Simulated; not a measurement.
# H2Cl, a composed functional: a self-consistent calculation at fixed positions

Program: an electronic-structure code (development build), plane waves with its own PAW datasets. The cell is a known structure type with other elements put in, then strained and with its atoms displaced. It was generated, and needn't be a real material.

## Input

Lengths are in Å, energies in eV and positions fractional. Keys for the starting density, mixing and convergence are left out.

```yaml
crystal:
  lattice:
    - [0.075049, 2.947335, 3.074067]
    - [3.0088, -0.008463, 3.157579]
    - [2.958788, 2.980836, 0.041549]
  atoms:
    - { symbol: H, position: [0.249312, 0.248471, 0.255395] }
    - { symbol: H, position: [0.748843, 0.757084, 0.743663] }
    - { symbol: Cl, position: [0.014901, 0.016176, 0.994121] }
kpoints:
  mp_grid: { grid: [5, 5, 5], shift: [0.0, 0.5, 0.5] }
magnetization:
  spin_polarized: false
scf:
  occupations: { method: fermi_dirac }
  lower_state_search: "off"
hamiltonian:
  pseudopotentials: { kind: paw }
  xc:
    exchange: { pbe: { weight: 1.0, kappa: 1.2, mu: 0.1001 } }
    correlation: lda
basis:
  ecutwfc: 420
```

## Result

- Free energy: -1098.9386 eV per cell, -366.3129 eV per atom (its zero depends on the PAW datasets)
- Energy extrapolated to zero smearing: -1098.9046 eV per cell
- Valence electrons: 9
- k-points at the start of the run: 63
- Spin: not polarised

Electrons near each atom are the smooth valence density's integral over a sphere (radii in Å: H 0.66, Cl 1.28). The spheres may overlap, only waves up to 11 Å⁻¹ are summed, and the values aren't ionic charges.

| Atom | Electrons |
|---|---|
| H 1 | 0.38 |
| H 2 | 0.38 |
| Cl 3 | 5.92 |

Long-wave Fourier components of the smooth valence density, as its integral over the cell times exp(-iG·r), in electrons:

| h k l | d, Å | Re | Im |
|---|---|---|---|
| 0 1 0 | 3.518 | 4.17 | -0.42 |
| 1 1 1 | 3.506 | 4.11 | -0.66 |
| 0 0 1 | 3.443 | 4.01 | 0.15 |
| 1 0 0 | 3.392 | 3.97 | -0.38 |
| 1 1 0 | 3.093 | 2.45 | -0.69 |
| 1 0 1 | 2.968 | 2.35 | -0.20 |
| 0 1 1 | 2.944 | 2.32 | -0.20 |
| 1 2 1 | 2.178 | 2.36 | -0.46 |
| 0 1 -1 | 2.157 | 2.34 | -0.25 |
| 2 1 1 | 2.127 | 2.23 | -0.41 |
| 1 1 2 | 2.100 | 2.19 | -0.19 |
| 1 0 -1 | 2.090 | 2.16 | -0.20 |
| 1 -1 0 | 2.081 | 2.14 | 0.03 |
| 1 2 0 | 1.877 | 0.98 | -0.31 |

This state isn't known to be the ground state.
